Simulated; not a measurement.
# Ho2CuO3, revPBE: a self-consistent calculation at fixed positions

Program: an electronic-structure code (development build), plane waves with its own PAW datasets. The cell is a known structure type with other elements put in, then strained and with its atoms displaced. It was generated, and needn't be a real material.

## Input

Lengths are in Å, energies in eV and positions fractional. Keys for the starting density, mixing and convergence are left out.

```yaml
crystal:
  lattice:
    - [-0.033803, 0.111454, 3.268458]
    - [-0.074032, -3.773806, -0.12511]
    - [6.435383, 1.951232, -1.633208]
  atoms:
    - { symbol: Ho, position: [0.359211, 0.831549, 0.703533] }
    - { symbol: Ho, position: [0.608571, 0.154875, 0.286508] }
    - { symbol: Cu, position: [0.021683, 0.553541, 0.989382] }
    - { symbol: O, position: [0.163936, 0.668139, 0.313439] }
    - { symbol: O, position: [0.803806, 0.324475, 0.676155] }
    - { symbol: O, position: [0.993836, 0.026838, 0.01081] }
kpoints:
  mp_grid: { grid: [6, 5, 3], shift: [0.0, 0.5, 0.5] }
magnetization:
  spin_polarized: false
scf:
  occupations: { method: cold, width: 0.0166 }
  lower_state_search: "off"
hamiltonian:
  pseudopotentials: { kind: paw }
  xc: revpbe
basis:
  ecutwfc: 420
```

## Result

- Free energy: -30989.8690 eV per cell, -5164.9782 eV per atom (its zero depends on the PAW datasets)
- Energy extrapolated to zero smearing: -30989.8691 eV per cell
- Valence electrons: 79
- k-points at the start of the run: 46
- Spin: not polarised

Electrons near each atom are the smooth valence density's integral over a sphere (radii in Å: Ho 1.40, Cu 1.40, O 0.95). The spheres may overlap, only waves up to 11 Å⁻¹ are summed, and the values aren't ionic charges.

| Atom | Electrons |
|---|---|
| Ho 1 | 19.01 |
| Ho 2 | 19.04 |
| Cu 3 | 19.41 |
| O 4 | 5.65 |
| O 5 | 5.66 |
| O 6 | 5.76 |

Long-wave Fourier components of the smooth valence density, as its integral over the cell times exp(-iG·r), in electrons:

| h k l | d, Å | Re | Im |
|---|---|---|---|
| 0 0 1 | 6.377 | 8.99 | 0.32 |
| 0 1 -1 | 3.650 | 5.45 | 5.97 |
| 0 1 0 | 3.573 | 1.43 | 4.91 |
| 0 0 2 | 3.188 | -11.2 | -0.57 |
| 1 0 -1 | 3.177 | 11.1 | -3.08 |
| 1 0 0 | 3.144 | 3.38 | -3.48 |
| 0 1 -2 | 2.876 | -23.0 | 6.44 |
| 0 1 1 | 2.765 | -25.4 | 1.40 |
| 1 0 -2 | 2.616 | 33.0 | -2.28 |
| 1 0 1 | 2.561 | 30.2 | 0.62 |
| 1 -1 0 | 2.553 | -40.7 | -3.82 |
| 1 1 -1 | 2.387 | -37.2 | 3.16 |
| 1 -1 1 | 2.378 | -4.57 | -2.43 |
| 1 -1 -1 | 2.362 | 4.34 | -0.25 |

This state isn't known to be the ground state.
